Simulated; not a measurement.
# V2Mn2O4, PBEsol: a self-consistent calculation at fixed positions

Program: an electronic-structure code (development build), plane waves with its own PAW datasets. The cell is a known structure type with other elements put in, at an estimated volume. It was generated, and needn't be a real material.

## Input

Lengths are in Å, energies in eV and positions fractional. Keys for the starting density, mixing and convergence are left out.

```yaml
crystal:
  lattice:
    - [1.41451556, 2.45001131, 0.0]
    - [-1.41451556, 2.45001131, 0.0]
    - [0.0, 0.0, 11.1785293]
  atoms:
    - { symbol: V, position: [0.33333, 0.33334, 0.25], spin: 2, spin_axis: [0.22361, 0.3873, 0.89443] }
    - { symbol: V, position: [0.66666, 0.66667, 0.75], spin: 2, spin_axis: [0.22361, 0.3873, -0.89443] }
    - { symbol: Mn, position: [0.0, 0.0, 0.0], spin: 4.5, spin_axis: [0.22361, 0.3873, 0.89443] }
    - { symbol: Mn, position: [0.0, 0.0, 0.5], spin: 4.5, spin_axis: [0.22361, 0.3873, -0.89443] }
    - { symbol: O, position: [0.33333, 0.33334, 0.0859] }
    - { symbol: O, position: [0.66666, 0.66667, 0.5859] }
    - { symbol: O, position: [0.33333, 0.33334, 0.4141] }
    - { symbol: O, position: [0.66667, 0.66667, 0.9141] }
kpoints:
  mp_grid: { grid: [7, 7, 2], shift: [0.0, 0.0, 0.5] }
magnetization:
  noncollinear: true
  spin_orbit: false
scf:
  occupations: { method: fermi_dirac }
hamiltonian:
  pseudopotentials: { kind: paw }
  xc: pbesol
basis:
  ecutwfc: 420
```

## Result

- Free energy: -15751.1307 eV per cell, -1968.8913 eV per atom (its zero depends on the PAW datasets)
- Energy extrapolated to zero smearing: -15751.0081 eV per cell
- Valence electrons: 80
- k-points at the start of the run: 8
- Spin: spinor wavefunctions
- Total spin moment of the cell: about (3.5, 6.0, 0.0) μB

Electrons near each atom are the smooth valence density's integral over a sphere (radii in Å: V 1.40, Mn 1.40, O 0.95). The spheres may overlap, only waves up to 11 Å⁻¹ are summed, and the values aren't ionic charges. The spin moments are the program's own, under a smooth weight round each atom that overlaps its neighbours', so an atom can show some of a neighbour's spin and they needn't add up to the total.

| Atom | Electrons | Spin moment (x, y, z), μB |
|---|---|---|
| V 1 | 12.93 | 0.45, 0.78, 0.00 |
| V 2 | 12.93 | 0.45, 0.78, 0.00 |
| Mn 3 | 16.20 | 1.06, 1.83, 0.01 |
| Mn 4 | 16.20 | 1.06, 1.83, -0.01 |
| O 5 | 5.87 | 0.24, 0.42, 0.00 |
| O 6 | 5.87 | 0.24, 0.42, 0.00 |
| O 7 | 5.87 | 0.24, 0.42, 0.00 |
| O 8 | 5.87 | 0.24, 0.42, 0.00 |

Long-wave Fourier components of the smooth valence density, as its integral over the cell times exp(-iG·r), in electrons:

| h k l | d, Å | Re | Im |
|---|---|---|---|
| 0 0 2 | 5.589 | 14.3 | 0.00 |
| 0 0 4 | 2.795 | 26.4 | 0.00 |
| 0 1 0 | 2.450 | 3.45 | 0.00 |
| 1 0 0 | 2.450 | 3.45 | 0.00 |
| 1 1 0 | 2.450 | 3.45 | 0.00 |
| 0 1 1 | 2.393 | -18.4 | 0.00 |
| 0 1 -1 | 2.393 | 18.4 | 0.00 |
| 1 0 1 | 2.393 | -18.4 | 0.00 |
| 1 0 -1 | 2.393 | 18.4 | 0.00 |
| 1 1 1 | 2.393 | 18.4 | 0.00 |
| 1 1 -1 | 2.393 | -18.4 | 0.00 |
| 0 1 2 | 2.244 | 19.9 | 0.00 |
| 0 1 -2 | 2.244 | 19.9 | 0.00 |
| 1 0 2 | 2.244 | 19.9 | 0.00 |

This state isn't known to be the ground state.
